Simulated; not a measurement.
# BiAs3B4La2, a composed functional: a self-consistent calculation at fixed positions

Program: an electronic-structure code (development build), plane waves with its own PAW datasets. The cell is a crystal's, with a point defect. It was generated, and needn't be a real material.

## Input

Lengths are in Å, energies in eV and positions fractional. Keys for the starting density, mixing and convergence are left out.

```yaml
crystal:
  lattice:
    - [6.320759, 0.045576, 0.095753]
    - [0.045576, 5.840106, 0.065749]
    - [0.064172, 0.044064, 4.261031]
  atoms:
    - { symbol: Bi, position: [0.161292, 0.663761, 0.492135] }
    - { symbol: As, position: [0.33855, 0.170372, 0.49291] }
    - { symbol: As, position: [0.836862, 0.345017, 0.493937] }
    - { symbol: As, position: [0.659258, 0.83651, 0.501521] }
    - { symbol: B, position: [0.366265, 0.863735, 0.50528] }
    - { symbol: B, position: [0.137964, 0.35843, 0.491642] }
    - { symbol: B, position: [0.633118, 0.138299, 0.504104] }
    - { symbol: B, position: [0.857742, 0.642016, 0.50661] }
    - { symbol: La, position: [0.998995, 0.000553, 0.002376] }
    - { symbol: La, position: [0.486377, 0.505797, 0.998571] }
kpoints:
  mp_grid: { grid: [3, 3, 4], shift: [0.5, 0.0, 0.5] }
magnetization:
  spin_polarized: false
scf:
  occupations: { method: fermi_dirac }
  lower_state_search: "off"
hamiltonian:
  pseudopotentials: { kind: paw }
  xc: { exchange: b88, correlation: lda }
basis:
  ecutwfc: 420
```

## Result

- Free energy: -40552.3721 eV per cell, -4055.2372 eV per atom (its zero depends on the PAW datasets)
- Energy extrapolated to zero smearing: -40552.3116 eV per cell
- Valence electrons: 94
- k-points at the start of the run: 18
- Spin: not polarised

Electrons near each atom are the smooth valence density's integral over a sphere (radii in Å: Bi 1.40, As 1.40, B 1.15, La 1.40). The spheres may overlap, only waves up to 11 Å⁻¹ are summed, and the values aren't ionic charges.

| Atom | Electrons |
|---|---|
| Bi 1 | 14.39 |
| As 2 | 15.50 |
| As 3 | 15.38 |
| As 4 | 15.51 |
| B 5 | 4.20 |
| B 6 | 4.33 |
| B 7 | 3.84 |
| B 8 | 4.26 |
| La 9 | 8.43 |
| La 10 | 8.44 |

Long-wave Fourier components of the smooth valence density, as its integral over the cell times exp(-iG·r), in electrons:

| h k l | d, Å | Re | Im |
|---|---|---|---|
| 1 0 0 | 6.318 | -0.83 | 0.01 |
| 0 1 0 | 5.839 | -0.49 | -0.42 |
| 1 1 0 | 4.319 | -5.22 | -0.90 |
| 0 0 1 | 4.259 | -42.4 | -1.34 |
| 1 -1 0 | 4.257 | -2.15 | 0.37 |
| 1 0 1 | 3.582 | 0.64 | -2.47 |
| 1 0 -1 | 3.483 | 1.98 | -1.55 |
| 0 1 1 | 3.476 | -0.78 | 1.95 |
| 0 1 -1 | 3.406 | 0.45 | 1.48 |
| 2 0 0 | 3.159 | -9.67 | 2.52 |
| 1 1 1 | 3.089 | 24.0 | 2.12 |
| 1 -1 1 | 3.018 | 18.8 | 1.40 |
| 1 -1 -1 | 3.004 | 19.4 | 0.44 |
| 1 1 -1 | 2.979 | 22.9 | 2.14 |

This state isn't known to be the ground state.
